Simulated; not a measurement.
# TbIrO2, PBE: a self-consistent calculation at fixed positions

Program: an electronic-structure code (development build), plane waves with its own PAW datasets. The cell is a known structure type with other elements put in, at an estimated volume. It was generated, and needn't be a real material.

## Input

Lengths are in Å, energies in eV and positions fractional. Keys for the starting density, mixing and convergence are left out.

```yaml
crystal:
  lattice:
    - [4.001922, 0.0, 0.0]
    - [0.0, 4.001922, 0.0]
    - [0.0, 0.0, 3.450139]
  atoms:
    - { symbol: Tb, position: [0.5, 0.5, 0.5] }
    - { symbol: Ir, position: [0.0, 0.0, 0.0] }
    - { symbol: O, position: [0.5, 0.0, 0.0] }
    - { symbol: O, position: [0.0, 0.5, 0.0] }
kpoints:
  mp_grid: { grid: [5, 5, 5], shift: [0.5, 0.5, 0.0] }
magnetization:
  spin_polarized: false
scf:
  occupations: { method: cold, width: 0.0435 }
  lower_state_search: "off"
hamiltonian:
  pseudopotentials: { kind: paw }
  xc: pbe
basis:
  ecutwfc: 420
```

## Result

- Free energy: -23009.5837 eV per cell, -5752.3959 eV per atom (its zero depends on the PAW datasets)
- Energy extrapolated to zero smearing: -23009.5827 eV per cell
- Valence electrons: 48
- k-points at the start of the run: 18
- Spin: not polarised

Electrons near each atom are the smooth valence density's integral over a sphere (radii in Å: Tb 1.40, Ir 1.40, O 0.95). The spheres may overlap, only waves up to 11 Å⁻¹ are summed, and the values aren't ionic charges.

| Atom | Electrons |
|---|---|
| Tb 1 | 16.81 |
| Ir 2 | 16.33 |
| O 3 | 5.73 |
| O 4 | 5.73 |

Long-wave Fourier components of the smooth valence density, as its integral over the cell times exp(-iG·r), in electrons:

| h k l | d, Å | Re | Im |
|---|---|---|---|
| 0 1 0 | 4.002 | -1.53 | 0.00 |
| 1 0 0 | 4.002 | -1.53 | 0.00 |
| 0 0 1 | 3.450 | 7.70 | 0.00 |
| 1 1 0 | 2.830 | 12.1 | 0.00 |
| 1 -1 0 | 2.830 | 12.1 | 0.00 |
| 0 1 1 | 2.613 | 18.8 | 0.00 |
| 0 1 -1 | 2.613 | 18.8 | 0.00 |
| 1 0 1 | 2.613 | 18.8 | 0.00 |
| 1 0 -1 | 2.613 | 18.8 | 0.00 |
| 1 1 1 | 2.188 | -8.79 | 0.00 |
| 1 1 -1 | 2.188 | -8.79 | 0.00 |
| 1 -1 1 | 2.188 | -8.79 | 0.00 |
| 1 -1 -1 | 2.188 | -8.79 | 0.00 |
| 0 2 0 | 2.001 | 19.6 | 0.00 |

A later search on this cell and these settings reached a state 11 meV per atom lower, so the state above isn't the ground state.
